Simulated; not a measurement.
# CSiH4, revPBE0: a self-consistent calculation at fixed positions

Program: an electronic-structure code (development build), plane waves with its own PAW datasets. The system is an isolated atom, molecule or cluster in a periodic box.

## Input

Lengths are in Å, energies in eV and positions fractional. Keys for the starting density, mixing and convergence are left out.

```yaml
crystal:
  lattice:
    - [12.534932, 0.0, 0.0]
    - [0.0, 13.302757, 0.0]
    - [0.0, 0.0, 12.699696]
  atoms:
    - { symbol: C, position: [0.540221196, 0.460872606, 0.445288116] }
    - { symbol: Si, position: [0.477602811, 0.515563385, 0.539998525] }
    - { symbol: H, position: [0.531294506, 0.38077345, 0.434412357] }
    - { symbol: H, position: [0.595902342, 0.494413108, 0.39885496] }
    - { symbol: H, position: [0.502704524, 0.61922655, 0.560404063] }
    - { symbol: H, position: [0.404097658, 0.462529618, 0.60114504] }
kpoints:
  mp_grid: { grid: [1, 1, 1], shift: [0, 0, 0] }
magnetization:
  spin_polarized: false
scf:
  occupations: { method: fermi_dirac }
hamiltonian:
  pseudopotentials: { kind: paw }
  xc: revpbe0
basis:
  ecutwfc: 420
```

## Result

- Free energy: -952.0071 eV per cell, -158.6679 eV per atom (its zero depends on the PAW datasets)
- Valence electrons: 12
- k-points at the start of the run: 1
- Spin: not polarised

Electrons near each atom are the smooth valence density's integral over a sphere (radii in Å: C 1.06, Si 1.40, H 0.66). The spheres may overlap, only waves up to 11 Å⁻¹ are summed, and the values aren't ionic charges.

| Atom | Electrons |
|---|---|
| C 1 | 4.48 |
| Si 2 | 4.45 |
| H 3 | 0.88 |
| H 4 | 0.96 |
| H 5 | 0.75 |
| H 6 | 0.77 |

Long-wave Fourier components of the smooth valence density, as its integral over the cell times exp(-iG·r), in electrons:

| h k l | d, Å | Re | Im |
|---|---|---|---|
| 0 1 0 | 13.303 | -10.9 | -0.88 |
| 0 0 1 | 12.700 | -10.6 | -0.48 |
| 1 0 0 | 12.535 | -11.0 | 0.69 |
| 0 1 1 | 9.186 | 8.87 | 1.24 |
| 0 1 -1 | 9.186 | 10.4 | 0.28 |
| 1 1 0 | 9.123 | 10.2 | 0.14 |
| 1 -1 0 | 9.123 | 9.64 | -1.39 |
| 1 0 1 | 8.921 | 10.9 | -0.19 |
| 1 0 -1 | 8.921 | 8.67 | -1.12 |
| 1 1 1 | 7.409 | -9.38 | -0.75 |
| 1 1 -1 | 7.409 | -8.83 | 0.59 |
| 1 -1 1 | 7.409 | -10.3 | 0.99 |
| 1 -1 -1 | 7.409 | -6.76 | 1.53 |
| 0 2 0 | 6.651 | 8.10 | 1.67 |

This state isn't known to be the ground state.
